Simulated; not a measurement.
# Ni8P4Yb2, PBE: a self-consistent calculation at fixed positions

Program: an electronic-structure code (development build), plane waves with its own PAW datasets. The cell matches entry 1521471 of the Crystallography Open Database, at 1.006 times its volume per atom.

## Input

Lengths are in Å, energies in eV and positions fractional. Keys for the starting density, mixing and convergence are left out.

```yaml
crystal:
  lattice:
    - [7.06586, 0.0, 0.0]
    - [0.0, 7.06586, 0.0]
    - [0.0, 0.0, 3.594799]
  atoms:
    - { symbol: Ni, position: [0.3367, 0.0867, 0.0] }
    - { symbol: Ni, position: [0.4133, 0.8367, 0.5] }
    - { symbol: Ni, position: [0.6633, 0.9133, 0.0] }
    - { symbol: Ni, position: [0.5867, 0.1633, 0.5] }
    - { symbol: Ni, position: [0.8367, 0.4133, 0.5] }
    - { symbol: Ni, position: [0.9133, 0.6633, 0.0] }
    - { symbol: Ni, position: [0.1633, 0.5867, 0.5] }
    - { symbol: Ni, position: [0.0867, 0.3367, 0.0] }
    - { symbol: P, position: [0.2126, 0.7874, 0.0] }
    - { symbol: P, position: [0.7126, 0.7126, 0.5] }
    - { symbol: P, position: [0.7874, 0.2126, 0.0] }
    - { symbol: P, position: [0.2874, 0.2874, 0.5] }
    - { symbol: Yb, position: [0.0, 0.0, 0.5] }
    - { symbol: Yb, position: [0.5, 0.5, 0.0] }
kpoints:
  mp_grid: { grid: [3, 3, 5], shift: [0.5, 0.5, 0.5] }
magnetization:
  spin_polarized: false
scf:
  occupations: { method: fermi_dirac }
  lower_state_search: "off"
hamiltonian:
  pseudopotentials: { kind: paw }
  xc: pbe
basis:
  ecutwfc: 420
```

## Result

- Free energy: -77341.4225 eV per cell, -5524.3873 eV per atom (its zero depends on the PAW datasets)
- Energy extrapolated to zero smearing: -77341.1648 eV per cell
- Valence electrons: 212
- k-points at the start of the run: 9
- Spin: not polarised

Electrons near each atom are the smooth valence density's integral over a sphere (radii in Å: Ni 1.38, P 1.39, Yb 1.40). The spheres may overlap, only waves up to 11 Å⁻¹ are summed, and the values aren't ionic charges.

| Atom | Electrons |
|---|---|
| Ni 1 | 18.07 |
| Ni 2 | 18.07 |
| Ni 3 | 18.07 |
| Ni 4 | 18.07 |
| Ni 5 | 18.07 |
| Ni 6 | 18.07 |
| Ni 7 | 18.07 |
| Ni 8 | 18.07 |
| P 9 | 5.09 |
| P 10 | 5.09 |
| P 11 | 5.09 |
| P 12 | 5.09 |
| Yb 13 | 22.31 |
| Yb 14 | 22.31 |

Long-wave Fourier components of the smooth valence density, as its integral over the cell times exp(-iG·r), in electrons:

| h k l | d, Å | Re | Im |
|---|---|---|---|
| 1 1 0 | 4.996 | -15.4 | 0.00 |
| 1 -1 0 | 4.996 | -15.4 | 0.00 |
| 0 2 0 | 3.533 | 27.4 | 0.00 |
| 2 0 0 | 3.533 | 27.4 | 0.00 |
| 0 1 1 | 3.204 | -13.2 | 0.00 |
| 0 1 -1 | 3.204 | -13.2 | 0.00 |
| 1 0 1 | 3.204 | -13.2 | 0.00 |
| 1 0 -1 | 3.204 | -13.2 | 0.00 |
| 1 2 0 | 3.160 | -13.3 | 0.00 |
| 1 -2 0 | 3.160 | 13.3 | 0.00 |
| 2 1 0 | 3.160 | -13.3 | 0.00 |
| 2 -1 0 | 3.160 | 13.3 | 0.00 |
| 1 1 1 | 2.918 | -41.3 | 0.00 |
| 1 1 -1 | 2.918 | -41.3 | 0.00 |

This state isn't known to be the ground state.
